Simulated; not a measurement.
# F2Ba2O2Co, LDA +U: a self-consistent calculation at fixed positions

Program: an electronic-structure code (development build), plane waves with its own PAW datasets. The cell is a known structure type with other elements put in, at an estimated volume. It was generated, and needn't be a real material.

## Input

Lengths are in Å, energies in eV and positions fractional. Keys for the starting density, mixing and convergence are left out.

```yaml
crystal:
  lattice:
    - [0.0, 4.056442, 0.0]
    - [4.056442, 0.0, 0.0]
    - [2.028221, 2.028221, -6.881538]
  atoms:
    - { symbol: F, position: [0.75, 0.25, 0.5] }
    - { symbol: F, position: [0.25, 0.75, 0.5] }
    - { symbol: Ba, position: [0.3652, 0.3652, 0.2696] }
    - { symbol: Ba, position: [0.6348, 0.6348, 0.7304] }
    - { symbol: O, position: [0.5, 0.0, 0.0] }
    - { symbol: O, position: [0.0, 0.5, 0.0] }
    - { symbol: Co, position: [0.0, 0.0, 0.0] }
kpoints:
  mp_grid: { grid: [5, 5, 3], shift: [0.5, 0.5, 0.5] }
magnetization:
  spin_polarized: true
scf:
  occupations: { method: cold, width: 0.0689 }
hamiltonian:
  pseudopotentials: { kind: paw }
  xc: lda
  hubbard:
    projectors: all-electron-ortho-atomic
    sites: [{ species: Co, l: d, u_eff: 5.4 }]
    double_counting: amf
basis:
  ecutwfc: 420
```

## Result

- Free energy: -19330.0159 eV per cell, -2761.4308 eV per atom (its zero depends on the PAW datasets)
- Energy extrapolated to zero smearing: -19330.0159 eV per cell
- Valence electrons: 63
- k-points at the start of the run: 38 (the crystal's symmetry wasn't imposed)
- Spin: collinear
- Total spin moment of the cell: about 1.0 μB

Electrons near each atom are the smooth valence density's integral over a sphere (radii in Å: F 0.96, Ba 1.40, O 0.95, Co 1.39). The spheres may overlap, only waves up to 11 Å⁻¹ are summed, and the values aren't ionic charges. The spin moments are the program's own, from other spheres that don't overlap.

| Atom | Electrons | Spin moment, μB |
|---|---|---|
| F 1 | 6.70 | 0.00 |
| F 2 | 6.70 | 0.00 |
| Ba 3 | 7.44 | 0.00 |
| Ba 4 | 7.44 | 0.00 |
| O 5 | 5.63 | 0.05 |
| O 6 | 5.63 | 0.01 |
| Co 7 | 16.50 | 0.82 |

Eigenvalues of the Hubbard occupation matrices (spin up; spin down):

- Co 7 3d: 0.18 0.95 0.99 1.00 1.00; 0.05 0.22 0.95 0.99 1.00

Long-wave Fourier components of the smooth valence density, as its integral over the cell times exp(-iG·r), in electrons:

| h k l | d, Å | Re | Im |
|---|---|---|---|
| 0 0 1 | 6.881 | 11.9 | 0.00 |
| 0 1 0 | 3.891 | 6.90 | 0.00 |
| 0 1 1 | 3.891 | 6.90 | 0.00 |
| 1 0 0 | 3.891 | 6.96 | 0.00 |
| 1 0 1 | 3.891 | 6.96 | 0.00 |
| 0 0 2 | 3.441 | 26.4 | 0.00 |
| 0 1 2 | 3.039 | 18.4 | 0.00 |
| 0 1 -1 | 3.039 | 18.4 | 0.00 |
| 1 0 2 | 3.039 | 18.4 | 0.00 |
| 1 0 -1 | 3.039 | 18.4 | 0.00 |
| 1 1 1 | 2.868 | -1.07 | 0.00 |
| 1 -1 0 | 2.868 | -1.07 | 0.00 |
| 1 1 0 | 2.648 | 13.0 | 0.00 |
| 1 1 2 | 2.648 | 13.0 | 0.00 |

This state isn't known to be the ground state.
